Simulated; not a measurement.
# Ti2Ge2La2, RPBE with spin-orbit coupling: a self-consistent calculation at fixed positions

Program: an electronic-structure code (development build), plane waves with its own PAW datasets. The cell is a known structure type with other elements put in, at an estimated volume. It was generated, and needn't be a real material.

## Input

Lengths are in Å, energies in eV and positions fractional. Keys for the starting density, mixing and convergence are left out.

```yaml
crystal:
  lattice:
    - [4.134174, 0.0, 0.0]
    - [0.0, 4.134174, 0.0]
    - [0.0, 0.0, 7.88209]
  atoms:
    - { symbol: Ti, position: [0.75, 0.25, 0.0] }
    - { symbol: Ti, position: [0.25, 0.75, 0.0] }
    - { symbol: Ge, position: [0.25, 0.25, 0.225] }
    - { symbol: Ge, position: [0.75, 0.75, 0.775] }
    - { symbol: La, position: [0.25, 0.25, 0.652] }
    - { symbol: La, position: [0.75, 0.75, 0.348] }
kpoints:
  mp_grid: { grid: [4, 4, 3], shift: [0.0, 0.0, 0.0] }
magnetization:
  noncollinear: true
  spin_orbit: true
scf:
  occupations: { method: fermi_dirac }
hamiltonian:
  pseudopotentials: { kind: paw_fr }
  xc: rpbe
basis:
  ecutwfc: 420
```

## Result

- Free energy: -26143.5067 eV per cell, -4357.2511 eV per atom (its zero depends on the PAW datasets)
- Energy extrapolated to zero smearing: -26143.3797 eV per cell
- Valence electrons: 74
- k-points at the start of the run: 12
- Spin: spinor wavefunctions, with every site's spin moment under 0.01 μB

Electrons near each atom are the smooth valence density's integral over a sphere (radii in Å: Ti 1.40, Ge 1.40, La 1.40). The spheres may overlap, only waves up to 11 Å⁻¹ are summed, and the values aren't ionic charges.

| Atom | Electrons |
|---|---|
| Ti 1 | 10.90 |
| Ti 2 | 10.90 |
| Ge 3 | 13.14 |
| Ge 4 | 13.14 |
| La 5 | 8.33 |
| La 6 | 8.33 |

Long-wave Fourier components of the smooth valence density, as its integral over the cell times exp(-iG·r), in electrons:

| h k l | d, Å | Re | Im |
|---|---|---|---|
| 0 0 1 | 7.882 | 15.5 | 0.00 |
| 0 0 2 | 3.941 | -7.75 | 0.00 |
| 0 1 1 | 3.661 | -12.5 | 0.00 |
| 0 1 -1 | 3.661 | 12.5 | 0.00 |
| 1 0 1 | 3.661 | -12.5 | 0.00 |
| 1 0 -1 | 3.661 | 12.5 | 0.00 |
| 1 1 0 | 2.923 | -12.6 | 0.00 |
| 1 -1 0 | 2.923 | 12.6 | 0.00 |
| 0 1 2 | 2.853 | -12.6 | 0.00 |
| 0 1 -2 | 2.853 | 12.6 | 0.00 |
| 1 0 2 | 2.853 | -12.6 | 0.00 |
| 1 0 -2 | 2.853 | 12.6 | 0.00 |
| 1 1 1 | 2.741 | 14.5 | 0.00 |
| 1 1 -1 | 2.741 | 14.5 | 0.00 |

A later search on this cell and these settings reached a state 1.2 meV per atom lower, so the state above isn't the ground state.
